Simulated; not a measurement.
# C6N8, a composed functional: a self-consistent calculation at fixed positions

Program: an electronic-structure code (development build), plane waves with its own PAW datasets. The cell is strained, with displaced atoms. It was generated, and needn't be a real material.

## Input

Lengths are in Å, energies in eV and positions fractional. Keys for the starting density, mixing and convergence are left out.

```yaml
crystal:
  lattice:
    - [-0.2236, 3.260778, 3.48326]
    - [3.253266, -0.141616, 3.401276]
    - [3.102339, 3.027868, 0.009311]
  atoms:
    - { symbol: C, position: [0.626822, 0.629454, 0.617302] }
    - { symbol: C, position: [0.117824, 0.637579, 0.599648] }
    - { symbol: C, position: [0.629059, 0.626608, 0.126481] }
    - { symbol: C, position: [0.634787, 0.11694, 0.640969] }
    - { symbol: "N", position: [0.378761, 0.380647, 0.380469] }
    - { symbol: "N", position: [0.412398, 0.864772, 0.876738] }
    - { symbol: "N", position: [0.379918, 0.365339, 0.85978] }
    - { symbol: "N", position: [0.864516, 0.400952, 0.886764] }
    - { symbol: "N", position: [0.866742, 0.379182, 0.359797] }
    - { symbol: "N", position: [0.866574, 0.869705, 0.875852] }
    - { symbol: "N", position: [0.374951, 0.854116, 0.385466] }
    - { symbol: "N", position: [0.859571, 0.877308, 0.397601] }
    - { symbol: C, position: [0.0085, 0.997972, 0.015385] }
    - { symbol: C, position: [0.251864, 0.253201, 0.249707] }
kpoints:
  mp_grid: { grid: [5, 5, 5], shift: [0.5, 0.0, 0.0] }
magnetization:
  spin_polarized: false
scf:
  occupations: { method: fermi_dirac }
  lower_state_search: "off"
hamiltonian:
  pseudopotentials: { kind: paw }
  xc: { exchange: { pbe: 0.22, rpw86: 0.78 }, correlation: pbe }
basis:
  ecutwfc: 420
```

## Result

- Free energy: -4591.8966 eV per cell, -327.9926 eV per atom (its zero depends on the PAW datasets)
- Energy extrapolated to zero smearing: -4591.8765 eV per cell
- Valence electrons: 64
- k-points at the start of the run: 63
- Spin: not polarised

Electrons near each atom are the smooth valence density's integral over a sphere (radii in Å: C 1.06, N 1.02). The spheres may overlap, only waves up to 11 Å⁻¹ are summed, and the values aren't ionic charges.

| Atom | Electrons |
|---|---|
| C 1 | 4.54 |
| C 2 | 4.63 |
| C 3 | 4.99 |
| C 4 | 4.78 |
| N 5 | 5.54 |
| N 6 | 5.48 |
| N 7 | 5.53 |
| N 8 | 5.45 |
| N 9 | 5.45 |
| N 10 | 5.53 |
| N 11 | 5.48 |
| N 12 | 5.69 |
| C 13 | 4.60 |
| C 14 | 4.86 |

Long-wave Fourier components of the smooth valence density, as its integral over the cell times exp(-iG·r), in electrons:

| h k l | d, Å | Re | Im |
|---|---|---|---|
| 1 0 0 | 4.034 | -2.52 | 2.95 |
| 0 1 0 | 3.907 | -2.05 | 2.56 |
| 1 1 1 | 3.674 | -3.62 | -3.73 |
| 0 0 1 | 3.658 | -1.70 | 1.15 |
| 1 1 0 | 3.436 | -0.99 | 0.07 |
| 0 1 1 | 3.273 | -0.52 | 0.01 |
| 1 0 1 | 3.199 | -0.68 | -0.20 |
| 1 -1 0 | 2.431 | 3.50 | 0.36 |
| 1 0 -1 | 2.393 | 3.20 | 1.37 |
| 2 1 1 | 2.372 | 3.29 | -0.17 |
| 1 2 1 | 2.347 | 3.12 | 0.45 |
| 0 1 -1 | 2.312 | 2.92 | -1.07 |
| 1 1 2 | 2.167 | 2.39 | -0.71 |
| 2 1 0 | 2.100 | 3.33 | 2.74 |

This state isn't known to be the ground state.
